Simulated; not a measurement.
# Na, a composed functional: a self-consistent calculation at fixed positions

Program: an electronic-structure code (development build), plane waves with its own PAW datasets. The system is an isolated atom, molecule or cluster in a periodic box.

## Input

Lengths are in Å, energies in eV and positions fractional. Keys for the starting density, mixing and convergence are left out.

```yaml
crystal:
  lattice:
    - [9.599591, 0.0, 0.0]
    - [0.0, 9.599591, 0.0]
    - [0.0, 0.0, 9.599591]
  atoms:
    - { symbol: Na, position: [0.5, 0.5, 0.5], spin: 1.0 }
kpoints:
  mp_grid: { grid: [1, 1, 1], shift: [0.0, 0.0, 0.0] }
magnetization:
  spin_polarized: true
scf:
  occupations: { method: fermi_dirac }
hamiltonian:
  pseudopotentials: { kind: paw }
  xc: { exchange: { rpbe: 0.85, b88: 0.15 }, correlation: pbe }
basis:
  ecutwfc: 420
```

## Result

- Free energy: -1488.0402 eV per cell, -1488.0402 eV per atom (its zero depends on the PAW datasets)
- Energy extrapolated to zero smearing: -1488.0108 eV per cell
- Valence electrons: 9
- k-points at the start of the run: 1
- Spin: collinear
- Total spin moment of the cell: about 0.8 μB

Electrons near each atom are the smooth valence density's integral over a sphere (radii in Å: Na 1.40). The spheres may overlap, only waves up to 11 Å⁻¹ are summed, and the values aren't ionic charges. The spin moments are the program's own, from other spheres that don't overlap.

| Atom | Electrons | Spin moment, μB |
|---|---|---|
| Na 1 | 8.15 | 0.79 |

Long-wave Fourier components of the smooth valence density, as its integral over the cell times exp(-iG·r), in electrons:

| h k l | d, Å | Re | Im |
|---|---|---|---|
| 0 0 1 | 9.600 | -8.51 | 0.00 |
| 0 1 0 | 9.600 | -8.51 | 0.00 |
| 1 0 0 | 9.600 | -8.51 | 0.00 |
| 0 1 1 | 6.788 | 8.16 | 0.00 |
| 0 1 -1 | 6.788 | 8.16 | 0.00 |
| 1 0 1 | 6.788 | 8.16 | 0.00 |
| 1 0 -1 | 6.788 | 8.16 | 0.00 |
| 1 1 0 | 6.788 | 8.16 | 0.00 |
| 1 -1 0 | 6.788 | 8.16 | 0.00 |
| 1 1 1 | 5.542 | -7.87 | 0.00 |
| 1 1 -1 | 5.542 | -7.87 | 0.00 |
| 1 -1 1 | 5.542 | -7.87 | 0.00 |
| 1 -1 -1 | 5.542 | -7.87 | 0.00 |
| 0 0 2 | 4.800 | 7.65 | 0.00 |

This state isn't known to be the ground state.
